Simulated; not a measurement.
# SRb4Br6FeCl6Na, PBE: a self-consistent calculation at fixed positions

Program: an electronic-structure code (development build), plane waves with its own PAW datasets. The cell is a stack of two films. It was generated, and needn't be a real material.

## Input

Lengths are in Å, energies in eV and positions fractional. Keys for the starting density, mixing and convergence are left out.

```yaml
crystal:
  lattice:
    - [7.101177, -0.05339, -0.001529]
    - [3.504352, 6.148432, 0.025306]
    - [-0.002703, 0.05321, 12.748199]
  atoms:
    - { symbol: S, position: [0.390676, 0.367315, 0.232059] }
    - { symbol: Rb, position: [0.707062, 0.713534, 0.345448] }
    - { symbol: Rb, position: [0.058612, 0.0385, 0.114742] }
    - { symbol: Br, position: [0.222638, 0.718042, 0.345641] }
    - { symbol: Br, position: [0.695348, 0.226148, 0.339345] }
    - { symbol: Br, position: [0.540571, 0.041739, 0.116845] }
    - { symbol: Br, position: [0.057178, 0.535786, 0.125617] }
    - { symbol: Br, position: [0.539515, 0.540452, 0.131234] }
    - { symbol: Br, position: [0.227614, 0.205681, 0.347366] }
    - { symbol: Rb, position: [0.566458, 0.631839, 0.68029] }
    - { symbol: Rb, position: [0.233481, 0.290848, 0.910778] }
    - { symbol: Fe, position: [0.896134, 0.947096, 0.791039] }
    - { symbol: Cl, position: [0.605321, 0.112728, 0.690683] }
    - { symbol: Cl, position: [0.209684, 0.807833, 0.896791] }
    - { symbol: Cl, position: [0.748039, 0.814528, 0.899115] }
    - { symbol: Cl, position: [0.046305, 0.123234, 0.693846] }
    - { symbol: Cl, position: [0.051749, 0.664093, 0.684912] }
    - { symbol: Cl, position: [0.741099, 0.278956, 0.902251] }
    - { symbol: Na, position: [0.239054, 0.282629, 0.558901] }
kpoints:
  mp_grid: { grid: [3, 3, 2], shift: [0.5, 0.5, 0.5] }
magnetization:
  spin_polarized: false
scf:
  occupations: { method: methfessel_paxton, width: 0.0278 }
  lower_state_search: "off"
hamiltonian:
  pseudopotentials: { kind: paw }
  xc: pbe
basis:
  ecutwfc: 420
```

## Result

- Free energy: -43133.2452 eV per cell, -2270.1708 eV per atom (its zero depends on the PAW datasets)
- Energy extrapolated to zero smearing: -43133.2440 eV per cell
- Valence electrons: 151
- k-points at the start of the run: 9
- Spin: not polarised

Electrons near each atom are the smooth valence density's integral over a sphere (radii in Å: S 1.32, Rb 1.40, Br 1.40, Fe 1.40, Cl 1.28, Na 1.40). The spheres may overlap, only waves up to 11 Å⁻¹ are summed, and the values aren't ionic charges.

| Atom | Electrons |
|---|---|
| S 1 | 5.23 |
| Rb 2 | 7.45 |
| Rb 3 | 7.47 |
| Br 4 | 6.03 |
| Br 5 | 6.12 |
| Br 6 | 6.02 |
| Br 7 | 6.09 |
| Br 8 | 6.08 |
| Br 9 | 6.11 |
| Rb 10 | 7.43 |
| Rb 11 | 7.46 |
| Fe 12 | 15.89 |
| Cl 13 | 6.27 |
| Cl 14 | 6.21 |
| Cl 15 | 6.22 |
| Cl 16 | 6.23 |
| Cl 17 | 6.26 |
| Cl 18 | 6.17 |
| Na 19 | 8.21 |

Long-wave Fourier components of the smooth valence density, as its integral over the cell times exp(-iG·r), in electrons:

| h k l | d, Å | Re | Im |
|---|---|---|---|
| 0 0 1 | 12.748 | 13.7 | 12.4 |
| 0 0 2 | 6.374 | -29.0 | 4.96 |
| 1 0 0 | 6.196 | 9.53 | -1.10 |
| 0 1 0 | 6.174 | 12.5 | -5.17 |
| 1 1 0 | 6.116 | 2.49 | 17.8 |
| 1 0 -1 | 5.582 | 16.4 | -11.5 |
| 0 1 1 | 5.575 | 2.09 | 21.1 |
| 1 0 1 | 5.563 | -5.28 | 22.8 |
| 0 1 -1 | 5.539 | 12.9 | -13.9 |
| 1 1 1 | 5.523 | -0.42 | 11.1 |
| 1 1 -1 | 5.506 | 18.7 | -2.76 |
| 0 1 2 | 4.454 | -15.6 | -1.74 |
| 1 0 -2 | 4.453 | 4.80 | -18.1 |
| 1 0 2 | 4.433 | -14.1 | -9.04 |

This state isn't known to be the ground state.
